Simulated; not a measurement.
# Hf2Co, r2SCAN: a self-consistent calculation at fixed positions

Program: an electronic-structure code (development build), plane waves with its own PAW datasets. The cell is a known structure type with other elements put in, at an estimated volume. It was generated, and needn't be a real material.

## Input

Lengths are in Å, energies in eV and positions fractional. Keys for the starting density, mixing and convergence are left out.

```yaml
crystal:
  lattice:
    - [0.0, 3.099882, 0.0]
    - [3.099882, 0.0, 0.0]
    - [1.549941, 1.549941, -5.444379]
  atoms:
    - { symbol: Hf, position: [0.34, 0.34, 0.32] }
    - { symbol: Hf, position: [0.66, 0.66, 0.68] }
    - { symbol: Co, position: [0.0, 0.0, 0.0] }
kpoints:
  mp_grid: { grid: [6, 6, 4], shift: [0.5, 0.5, 0.5] }
magnetization:
  spin_polarized: false
scf:
  occupations: { method: fermi_dirac, width: 0.1259 }
  lower_state_search: "off"
hamiltonian:
  pseudopotentials: { kind: paw }
  xc: r2scan
basis:
  ecutwfc: 500
```

## Result

- Free energy: -36597.8524 eV per cell, -12199.2841 eV per atom (its zero depends on the PAW datasets)
- Energy extrapolated to zero smearing: -36597.7869 eV per cell
- Valence electrons: 69
- k-points at the start of the run: 42
- Spin: not polarised

Electrons near each atom are the smooth valence density's integral over a sphere (radii in Å: Hf 1.40, Co 1.39). The spheres may overlap, only waves up to 11 Å⁻¹ are summed, and the values aren't ionic charges.

| Atom | Electrons |
|---|---|
| Hf 1 | 24.12 |
| Hf 2 | 24.12 |
| Co 3 | 16.69 |

Long-wave Fourier components of the smooth valence density, as the integral over the cell of the density times exp(-iG·r), in electrons:

| h k l | d, Å | Re | Im |
|---|---|---|---|
| 0 0 1 | 5.444 | -3.92 | 0.00 |
| 0 1 0 | 2.981 | -5.96 | 0.00 |
| 0 1 1 | 2.981 | -5.96 | 0.00 |
| 1 0 0 | 2.981 | -5.96 | 0.00 |
| 1 0 1 | 2.981 | -5.96 | 0.00 |
| 0 0 2 | 2.722 | -8.64 | 0.00 |
| 0 1 2 | 2.357 | 39.4 | 0.00 |
| 0 1 -1 | 2.357 | 39.4 | 0.00 |
| 1 0 2 | 2.357 | 39.4 | 0.00 |
| 1 0 -1 | 2.357 | 39.4 | 0.00 |
| 1 1 1 | 2.192 | 37.0 | 0.00 |
| 1 -1 0 | 2.192 | 37.0 | 0.00 |
| 1 1 0 | 2.033 | -0.81 | 0.00 |
| 1 1 2 | 2.033 | -0.81 | 0.00 |

This state isn't known to be the ground state. Spin polarisation was switched off, and a magnetic state may lie much lower.
